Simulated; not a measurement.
# ZnAg, r2SCAN: a self-consistent calculation at fixed positions

Program: an electronic-structure code (development build), plane waves with its own PAW datasets. The cell matches entry 1509567 of the Crystallography Open Database, at 1.035 times its volume per atom.

## Input

Lengths are in Å, energies in eV and positions fractional. Keys for the starting density, mixing and convergence are left out.

```yaml
crystal:
  lattice:
    - [3.123379, 0.0, 0.0]
    - [0.0, 3.123379, 0.0]
    - [0.0, 0.0, 3.123379]
  atoms:
    - { symbol: Zn, position: [0.5, 0.5, 0.5] }
    - { symbol: Ag, position: [0.0, 0.0, 0.0] }
kpoints:
  mp_grid: { grid: [6, 6, 6], shift: [0.5, 0.5, 0.5] }
magnetization:
  spin_polarized: false
scf:
  occupations: { method: fermi_dirac }
  lower_state_search: "off"
hamiltonian:
  pseudopotentials: { kind: paw }
  xc: r2scan
basis:
  ecutwfc: 500
```

## Result

- Free energy: -10929.7507 eV per cell, -5464.8753 eV per atom (its zero depends on the PAW datasets)
- Energy extrapolated to zero smearing: -10929.7456 eV per cell
- Valence electrons: 31
- k-points at the start of the run: 10
- Spin: not polarised

Electrons near each atom are the smooth valence density's integral over a sphere (radii in Å: Zn 1.40, Ag 1.40). The spheres may overlap, only waves up to 11 Å⁻¹ are summed, and the values aren't ionic charges.

| Atom | Electrons |
|---|---|
| Zn 1 | 11.34 |
| Ag 2 | 18.13 |

Long-wave Fourier components of the smooth valence density, as its integral over the cell times exp(-iG·r), in electrons:

| h k l | d, Å | Re | Im |
|---|---|---|---|
| 0 0 1 | 3.123 | 4.37 | 0.00 |
| 0 1 0 | 3.123 | 4.37 | 0.00 |
| 1 0 0 | 3.123 | 4.37 | 0.00 |
| 0 1 1 | 2.209 | 16.3 | 0.00 |
| 0 1 -1 | 2.209 | 16.3 | 0.00 |
| 1 0 1 | 2.209 | 16.3 | 0.00 |
| 1 0 -1 | 2.209 | 16.3 | 0.00 |
| 1 1 0 | 2.209 | 16.3 | 0.00 |
| 1 -1 0 | 2.209 | 16.3 | 0.00 |
| 1 1 1 | 1.803 | 1.31 | 0.00 |
| 1 1 -1 | 1.803 | 1.31 | 0.00 |
| 1 -1 1 | 1.803 | 1.31 | 0.00 |
| 1 -1 -1 | 1.803 | 1.31 | 0.00 |
| 0 0 2 | 1.562 | 10.6 | 0.00 |

This state isn't known to be the ground state.
